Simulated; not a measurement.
# K4ZnAs2, PBE: a self-consistent calculation at fixed positions

Program: an electronic-structure code (development build), plane waves with its own PAW datasets. The cell matches entry 8102969 of the Crystallography Open Database, at 1.038 times its volume per atom.

## Input

Lengths are in Å, energies in eV and positions fractional. Keys for the starting density, mixing and convergence are left out.

```yaml
crystal:
  lattice:
    - [5.823855, 0.0, 0.0]
    - [2.911523, 5.044308, 0.0]
    - [2.911796, 1.681436, 9.065783]
  atoms:
    - { symbol: K, position: [0.7912, 0.7912, 0.6264] }
    - { symbol: K, position: [0.2088, 0.2088, 0.3736] }
    - { symbol: K, position: [0.61521, 0.61521, 0.15437] }
    - { symbol: K, position: [0.38479, 0.38479, 0.84563] }
    - { symbol: Zn, position: [0.0, 0.0, 0.0] }
    - { symbol: As, position: [0.91465, 0.91465, 0.25605] }
    - { symbol: As, position: [0.08535, 0.08535, 0.74395] }
kpoints:
  mp_grid: { grid: [4, 4, 2], shift: [0.5, 0.5, 0.5] }
magnetization:
  spin_polarized: false
scf:
  occupations: { method: fermi_dirac }
  lower_state_search: "off"
hamiltonian:
  pseudopotentials: { kind: paw }
  xc: pbe
basis:
  ecutwfc: 420
```

## Result

- Free energy: -19185.6973 eV per cell, -2740.8139 eV per atom (its zero depends on the PAW datasets)
- Energy extrapolated to zero smearing: -19185.6967 eV per cell
- Valence electrons: 78
- k-points at the start of the run: 16
- Spin: not polarised

Electrons near each atom are the smooth valence density's integral over a sphere (radii in Å: K 1.40, Zn 1.40, As 1.40). The spheres may overlap, only waves up to 11 Å⁻¹ are summed, and the values aren't ionic charges.

| Atom | Electrons |
|---|---|
| K 1 | 7.84 |
| K 2 | 7.84 |
| K 3 | 7.82 |
| K 4 | 7.82 |
| Zn 5 | 11.33 |
| As 6 | 14.00 |
| As 7 | 14.00 |

Long-wave Fourier components of the smooth valence density, as its integral over the cell times exp(-iG·r), in electrons:

| h k l | d, Å | Re | Im |
|---|---|---|---|
| 0 0 1 | 9.066 | 8.12 | 0.00 |
| 0 1 0 | 4.960 | 25.9 | 0.00 |
| 1 0 0 | 4.959 | 25.9 | 0.00 |
| 1 1 1 | 4.959 | 25.9 | 0.00 |
| 0 1 1 | 4.729 | 12.3 | 0.00 |
| 1 0 1 | 4.729 | 12.3 | 0.00 |
| 1 1 0 | 4.729 | 12.3 | 0.00 |
| 0 0 2 | 4.533 | -20.4 | 0.00 |
| 0 1 -1 | 4.051 | -9.16 | 0.00 |
| 1 0 -1 | 4.051 | -9.16 | 0.00 |
| 1 1 2 | 4.051 | -9.16 | 0.00 |
| 0 1 2 | 3.699 | 10.7 | 0.00 |
| 1 0 2 | 3.699 | 10.7 | 0.00 |
| 1 1 -1 | 3.698 | 10.7 | 0.00 |

This state isn't known to be the ground state.
